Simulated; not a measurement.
# Hg8Se8Ir, a composed functional +U: a self-consistent calculation at fixed positions

Program: an electronic-structure code (development build), plane waves with its own PAW datasets. The cell is a crystal's, with a point defect. It was generated, and needn't be a real material.

## Input

Lengths are in Å, energies in eV and positions fractional. Keys for the starting density, mixing and convergence are left out.

```yaml
crystal:
  lattice:
    - [-0.118872, 5.787486, 6.536377]
    - [6.358681, -0.101446, 6.518951]
    - [6.231724, 5.643103, 0.025511]
  atoms:
    - { symbol: Hg, position: [0.996846, 0.005764, 0.984956] }
    - { symbol: Hg, position: [0.979092, 0.022548, 0.508225] }
    - { symbol: Hg, position: [0.010367, 0.484307, 0.004946] }
    - { symbol: Hg, position: [0.987451, 0.503316, 0.510167] }
    - { symbol: Hg, position: [0.51409, 0.002892, 0.007654] }
    - { symbol: Hg, position: [0.493051, 0.001841, 0.502497] }
    - { symbol: Hg, position: [0.512753, 0.504558, 0.978922] }
    - { symbol: Hg, position: [0.491847, 0.506858, 0.489035] }
    - { symbol: Se, position: [0.125039, 0.120644, 0.110458] }
    - { symbol: Se, position: [0.135064, 0.110022, 0.619883] }
    - { symbol: Se, position: [0.1259, 0.62204, 0.119872] }
    - { symbol: Se, position: [0.124538, 0.62441, 0.614489] }
    - { symbol: Se, position: [0.638341, 0.112767, 0.125541] }
    - { symbol: Se, position: [0.630418, 0.118008, 0.630481] }
    - { symbol: Se, position: [0.629564, 0.638714, 0.112124] }
    - { symbol: Se, position: [0.631718, 0.621087, 0.621742] }
    - { symbol: Ir, position: [0.234733, 0.283137, 0.813925] }
kpoints:
  mp_grid: { grid: [3, 3, 3], shift: [0.5, 0.5, 0.5] }
magnetization:
  spin_polarized: false
scf:
  occupations: { method: fermi_dirac, width: 0.0406 }
  lower_state_search: "off"
hamiltonian:
  pseudopotentials: { kind: paw }
  xc: { exchange: b88, correlation: none }
  hubbard:
    projectors: all-electron-ortho-atomic
    sites: [{ species: Ir, l: d, u_eff: 3.99 }]
total_charge: 1
basis:
  ecutwfc: 420
```

## Result

- Free energy: -165104.1396 eV per cell, -9712.0082 eV per atom (its zero depends on the PAW datasets)
- Energy extrapolated to zero smearing: -165104.1338 eV per cell
- Valence electrons: 304
- k-points at the start of the run: 14
- Spin: not polarised

Electrons near each atom are the smooth valence density's integral over a sphere (radii in Å: Hg 1.40, Se 1.40, Ir 1.40). The spheres may overlap, only waves up to 11 Å⁻¹ are summed, and the values aren't ionic charges.

| Atom | Electrons |
|---|---|
| Hg 1 | 18.59 |
| Hg 2 | 18.58 |
| Hg 3 | 18.67 |
| Hg 4 | 18.55 |
| Hg 5 | 18.63 |
| Hg 6 | 18.53 |
| Hg 7 | 18.52 |
| Hg 8 | 18.51 |
| Se 9 | 15.27 |
| Se 10 | 15.00 |
| Se 11 | 14.90 |
| Se 12 | 15.04 |
| Se 13 | 15.01 |
| Se 14 | 14.97 |
| Se 15 | 14.92 |
| Se 16 | 15.00 |
| Ir 17 | 16.15 |

Eigenvalues of the Hubbard occupation matrices (for one spin):

- Ir 17 5d: 0.53 0.79 0.94 0.95 0.97

Long-wave Fourier components of the smooth valence density, as its integral over the cell times exp(-iG·r), in electrons:

| h k l | d, Å | Re | Im |
|---|---|---|---|
| 1 0 0 | 7.257 | 2.64 | -9.71 |
| 0 1 0 | 7.228 | -0.50 | -15.9 |
| 1 1 1 | 7.060 | -6.73 | -8.93 |
| 0 0 1 | 7.021 | 7.08 | 19.1 |
| 1 1 0 | 6.515 | -16.3 | -0.70 |
| 0 1 1 | 6.351 | 14.4 | -8.77 |
| 1 0 1 | 5.763 | 14.2 | -1.73 |
| 1 2 1 | 4.551 | -9.57 | 17.2 |
| 1 0 -1 | 4.544 | -10.9 | -6.60 |
| 1 -1 0 | 4.356 | 12.1 | 11.9 |
| 2 1 1 | 4.332 | -12.2 | 4.16 |
| 0 1 -1 | 4.301 | -12.5 | -3.39 |
| 1 1 2 | 4.184 | 7.61 | -2.99 |
| 2 1 0 | 3.894 | 0.72 | 12.1 |

This state isn't known to be the ground state.
